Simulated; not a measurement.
# PtSc, a composed functional: a self-consistent calculation at fixed positions

Program: an electronic-structure code (development build), plane waves with its own PAW datasets. The cell matches entry 1523662 of the Crystallography Open Database, at 1.008 times its volume per atom.

## Input

Lengths are in Å, energies in eV and positions fractional. Keys for the starting density, mixing and convergence are left out.

```yaml
crystal:
  lattice:
    - [3.276599, 0.0, 0.0]
    - [0.0, 3.276599, 0.0]
    - [0.0, 0.0, 3.276599]
  atoms:
    - { symbol: Pt, position: [0.0, 0.0, 0.0] }
    - { symbol: Sc, position: [0.5, 0.5, 0.5] }
kpoints:
  mp_grid: { grid: [6, 6, 6], shift: [0.5, 0.5, 0.5] }
magnetization:
  spin_polarized: false
scf:
  occupations: { method: fermi_dirac }
  lower_state_search: "off"
hamiltonian:
  pseudopotentials: { kind: paw }
  xc: { exchange: b88, correlation: none }
basis:
  ecutwfc: 420
```

## Result

- Free energy: -14551.7847 eV per cell, -7275.8924 eV per atom (its zero depends on the PAW datasets)
- Energy extrapolated to zero smearing: -14551.7468 eV per cell
- Valence electrons: 29
- k-points at the start of the run: 10
- Spin: not polarised

Electrons near each atom are the smooth valence density's integral over a sphere (radii in Å: Pt 1.40, Sc 1.40). The spheres may overlap, only waves up to 11 Å⁻¹ are summed, and the values aren't ionic charges.

| Atom | Electrons |
|---|---|
| Pt 1 | 17.08 |
| Sc 2 | 9.69 |

Long-wave Fourier components of the smooth valence density, as its integral over the cell times exp(-iG·r), in electrons:

| h k l | d, Å | Re | Im |
|---|---|---|---|
| 0 0 1 | 3.277 | 4.98 | 0.00 |
| 0 1 0 | 3.277 | 4.98 | 0.00 |
| 1 0 0 | 3.277 | 4.98 | 0.00 |
| 0 1 1 | 2.317 | 12.9 | 0.00 |
| 0 1 -1 | 2.317 | 12.9 | 0.00 |
| 1 0 1 | 2.317 | 12.9 | 0.00 |
| 1 0 -1 | 2.317 | 12.9 | 0.00 |
| 1 1 0 | 2.317 | 12.9 | 0.00 |
| 1 -1 0 | 2.317 | 12.9 | 0.00 |
| 1 1 1 | 1.892 | 1.87 | 0.00 |
| 1 1 -1 | 1.892 | 1.87 | 0.00 |
| 1 -1 1 | 1.892 | 1.87 | 0.00 |
| 1 -1 -1 | 1.892 | 1.87 | 0.00 |
| 0 0 2 | 1.638 | 7.05 | 0.00 |

This state isn't known to be the ground state.
